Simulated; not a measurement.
# Sn7Pr3Ru2, PBE: a self-consistent calculation at fixed positions

Program: an electronic-structure code (development build), plane waves with its own PAW datasets. The cell is a known structure type with other elements put in, then strained and with its atoms displaced. It was generated, and needn't be a real material.

## Input

Lengths are in Å, energies in eV and positions fractional. Keys for the starting density, mixing and convergence are left out.

```yaml
crystal:
  lattice:
    - [4.694225, 0.014391, 0.057024]
    - [2.304065, -13.974863, -0.163106]
    - [-0.057024, -0.06406, -4.516719]
  atoms:
    - { symbol: Sn, position: [0.099316, 0.808179, 0.539244] }
    - { symbol: Sn, position: [0.921924, 0.184654, 0.482304] }
    - { symbol: Sn, position: [0.998768, 0.996819, 0.000223] }
    - { symbol: Pr, position: [0.497956, 0.005594, 0.493085] }
    - { symbol: Pr, position: [0.198818, 0.636821, 0.009456] }
    - { symbol: Pr, position: [0.828179, 0.368439, 0.015597] }
    - { symbol: Ru, position: [0.375158, 0.255277, 0.510192] }
    - { symbol: Ru, position: [0.639645, 0.748882, 0.514] }
    - { symbol: Sn, position: [0.407752, 0.183364, 0.010607] }
    - { symbol: Sn, position: [0.586266, 0.816457, 0.004853] }
    - { symbol: Sn, position: [0.2948, 0.436911, 0.484259] }
    - { symbol: Sn, position: [0.720598, 0.559104, 0.494754] }
kpoints:
  mp_grid: { grid: [4, 2, 4], shift: [0.0, 0.0, 0.5] }
magnetization:
  spin_polarized: false
scf:
  occupations: { method: fermi_dirac }
  lower_state_search: "off"
hamiltonian:
  pseudopotentials: { kind: paw }
  xc: pbe
basis:
  ecutwfc: 420
```

## Result

- Free energy: -74733.8589 eV per cell, -6227.8216 eV per atom (its zero depends on the PAW datasets)
- Energy extrapolated to zero smearing: -74733.1395 eV per cell
- Valence electrons: 169
- k-points at the start of the run: 16
- Spin: not polarised

Electrons near each atom are the smooth valence density's integral over a sphere (radii in Å: Sn 1.40, Pr 1.40, Ru 1.40). The spheres may overlap, only waves up to 11 Å⁻¹ are summed, and the values aren't ionic charges.

| Atom | Electrons |
|---|---|
| Sn 1 | 12.49 |
| Sn 2 | 12.43 |
| Sn 3 | 12.22 |
| Pr 4 | 10.43 |
| Pr 5 | 10.38 |
| Pr 6 | 10.36 |
| Ru 7 | 15.51 |
| Ru 8 | 15.54 |
| Sn 9 | 12.50 |
| Sn 10 | 12.51 |
| Sn 11 | 12.40 |
| Sn 12 | 12.36 |

Long-wave Fourier components of the smooth valence density, as its integral over the cell times exp(-iG·r), in electrons:

| h k l | d, Å | Re | Im |
|---|---|---|---|
| 0 1 0 | 13.978 | 4.97 | 0.04 |
| 0 2 0 | 6.989 | -24.7 | 0.20 |
| 0 3 0 | 4.659 | -13.7 | -2.80 |
| 1 0 0 | 4.633 | -13.5 | -1.13 |
| 1 1 0 | 4.624 | -13.0 | -0.14 |
| 0 0 1 | 4.514 | -27.2 | -0.85 |
| 0 1 1 | 4.331 | 7.12 | 2.81 |
| 0 1 -1 | 4.261 | 16.3 | -0.74 |
| 1 -1 0 | 4.201 | 16.8 | -0.47 |
| 1 2 0 | 4.182 | 13.3 | 1.48 |
| 0 2 1 | 3.841 | 8.66 | -2.54 |
| 0 2 -1 | 3.745 | 12.4 | 4.07 |
| 1 -2 0 | 3.605 | 13.0 | 1.71 |
| 1 3 0 | 3.585 | 14.4 | -1.15 |

This state isn't known to be the ground state.
